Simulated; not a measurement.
# SbO6EuBa2, PBE +U: a self-consistent calculation at fixed positions

Program: an electronic-structure code (development build), plane waves with its own PAW datasets. The cell is strained, with displaced atoms. It was generated, and needn't be a real material.

## Input

Lengths are in Å, energies in eV and positions fractional. Keys for the starting density, mixing and convergence are left out.

```yaml
crystal:
  lattice:
    - [0.005991, 4.105191, 4.189729]
    - [4.128562, 0.003616, 4.192104]
    - [4.093418, 4.072422, 0.038761]
  atoms:
    - { symbol: Sb, position: [0.073917, 0.912984, 0.020665] }
    - { symbol: O, position: [0.848079, 0.189154, 0.208361] }
    - { symbol: O, position: [0.248127, 0.769703, 0.251918] }
    - { symbol: O, position: [0.222384, 0.758952, 0.761862] }
    - { symbol: O, position: [0.728551, 0.198297, 0.791242] }
    - { symbol: O, position: [0.18868, 0.214523, 0.776248] }
    - { symbol: O, position: [0.785761, 0.779306, 0.222072] }
    - { symbol: Eu, position: [0.517453, 0.530599, 0.484277], spin: 7.0 }
    - { symbol: Ba, position: [0.283407, 0.212327, 0.263127] }
    - { symbol: Ba, position: [0.794394, 0.696469, 0.759429] }
kpoints:
  mp_grid: { grid: [4, 4, 4], shift: [0.5, 0.0, 0.5] }
magnetization:
  spin_polarized: true
scf:
  occupations: { method: fermi_dirac }
hamiltonian:
  pseudopotentials: { kind: paw }
  xc: pbe
  hubbard:
    projectors: all-electron-ortho-atomic
    sites: [{ species: Eu, l: f, u_eff: 2.8 }, { species: O, l: p, u_eff: 0.0 }]
    v: [{ species: [Eu, O], l: [f, p], v: 0.3, r_cut: 2.467 }]
basis:
  ecutwfc: 420
```

## Result

- Free energy: -30557.3284 eV per cell, -3055.7328 eV per atom (its zero depends on the PAW datasets)
- Energy extrapolated to zero smearing: -30557.3214 eV per cell
- Valence electrons: 88
- k-points at the start of the run: 32
- Spin: collinear
- Total spin moment of the cell: about 6.0 μB

Electrons near each atom are the smooth valence density's integral over a sphere (radii in Å: Sb 1.40, O 0.95, Eu 1.40, Ba 1.40). The spheres may overlap, only waves up to 11 Å⁻¹ are summed, and the values aren't ionic charges. The spin moments are the program's own, from other spheres that don't overlap.

| Atom | Electrons | Spin moment, μB |
|---|---|---|
| Sb 1 | 15.60 | 0.00 |
| O 2 | 5.75 | -0.03 |
| O 3 | 6.02 | -0.02 |
| O 4 | 5.95 | -0.01 |
| O 5 | 5.65 | -0.10 |
| O 6 | 5.81 | -0.01 |
| O 7 | 5.88 | -0.02 |
| Eu 8 | 15.23 | 5.81 |
| Ba 9 | 7.44 | 0.00 |
| Ba 10 | 7.43 | 0.00 |

Long-wave Fourier components of the smooth valence density, as its integral over the cell times exp(-iG·r), in electrons:

| h k l | d, Å | Re | Im |
|---|---|---|---|
| 1 1 1 | 4.777 | 0.79 | 2.34 |
| 0 1 0 | 4.772 | 3.53 | 8.63 |
| 1 0 0 | 4.769 | 4.50 | -4.34 |
| 0 0 1 | 4.718 | 3.31 | -2.67 |
| 1 1 0 | 4.171 | 22.7 | -2.98 |
| 0 1 1 | 4.108 | 22.9 | -1.71 |
| 1 0 1 | 4.087 | 20.8 | -2.56 |
| 1 2 1 | 2.942 | 14.6 | 0.53 |
| 2 1 1 | 2.932 | 15.2 | -12.8 |
| 1 0 -1 | 2.912 | 17.1 | -2.28 |
| 1 -1 0 | 2.908 | 12.7 | -6.24 |
| 0 1 -1 | 2.906 | 14.0 | 3.43 |
| 1 1 2 | 2.887 | 15.1 | -2.39 |
| 2 2 1 | 2.518 | -10.4 | 2.23 |

This state isn't known to be the ground state.
